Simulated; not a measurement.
# LiRhF6, r2SCAN: a self-consistent calculation at fixed positions

Program: an electronic-structure code (development build), plane waves with its own PAW datasets. The cell is strained, with displaced atoms. It was generated, and needn't be a real material. It carries a charge of +2 e.

## Input

Lengths are in Å, energies in eV and positions fractional. Keys for the starting density, mixing and convergence are left out.

```yaml
crystal:
  lattice:
    - [2.495976, 4.370717, -0.039062]
    - [-2.498058, 4.371919, 0.024386]
    - [-0.056427, -2.92184, 4.564329]
  atoms:
    - { symbol: Li, position: [0.502509, 0.499926, 0.49324] }
    - { symbol: Rh, position: [0.99655, 0.996944, 0.000176] }
    - { symbol: F, position: [0.229978, 0.883778, 0.746745] }
    - { symbol: F, position: [0.62219, 0.244441, 0.7589] }
    - { symbol: F, position: [0.896694, 0.633134, 0.755597] }
    - { symbol: F, position: [0.761942, 0.114673, 0.232574] }
    - { symbol: F, position: [0.355537, 0.770806, 0.233216] }
    - { symbol: F, position: [0.117327, 0.364081, 0.24787] }
kpoints:
  mp_grid: { grid: [5, 4, 4], shift: [0.0, 0.0, 0.0] }
magnetization:
  spin_polarized: false
scf:
  occupations: { method: tetrahedron }
  lower_state_search: "off"
hamiltonian:
  pseudopotentials: { kind: paw }
  xc: r2scan
total_charge: 2
basis:
  ecutwfc: 500
```

## Result

- Free energy: -11478.4837 eV per cell, -1434.8105 eV per atom (its zero depends on the PAW datasets)
- Valence electrons: 60
- k-points at the start of the run: 42
- Spin: not polarised

Electrons near each atom are the smooth valence density's integral over a sphere (radii in Å: Li 1.40, Rh 1.40, F 0.96). The spheres may overlap, only waves up to 11 Å⁻¹ are summed, and the values aren't ionic charges.

| Atom | Electrons |
|---|---|
| Li 1 | 3.10 |
| Rh 2 | 17.03 |
| F 3 | 6.50 |
| F 4 | 6.53 |
| F 5 | 6.54 |
| F 6 | 6.56 |
| F 7 | 6.59 |
| F 8 | 6.52 |

Long-wave Fourier components of the smooth valence density, as the integral over the cell of the density times exp(-iG·r), in electrons:

| h k l | d, Å | Re | Im |
|---|---|---|---|
| 0 0 1 | 4.558 | 12.7 | -0.02 |
| 1 1 -1 | 4.168 | 13.5 | 0.81 |
| 0 1 0 | 4.158 | 12.4 | 0.15 |
| 1 0 0 | 4.104 | 12.7 | -0.66 |
| 1 0 -1 | 3.701 | 17.7 | 0.74 |
| 1 1 0 | 3.677 | 18.6 | 1.30 |
| 0 1 -1 | 3.629 | 18.6 | 0.65 |
| 0 1 1 | 2.712 | 7.09 | -0.41 |
| 1 1 -2 | 2.697 | 7.44 | 1.06 |
| 1 0 1 | 2.654 | 6.72 | 0.71 |
| 1 2 -1 | 2.517 | -2.61 | 0.83 |
| 2 1 -1 | 2.516 | -3.17 | 0.82 |
| 1 -1 0 | 2.496 | -3.04 | -1.00 |
| 1 0 -2 | 2.338 | 5.07 | 0.83 |

This state isn't known to be the ground state.
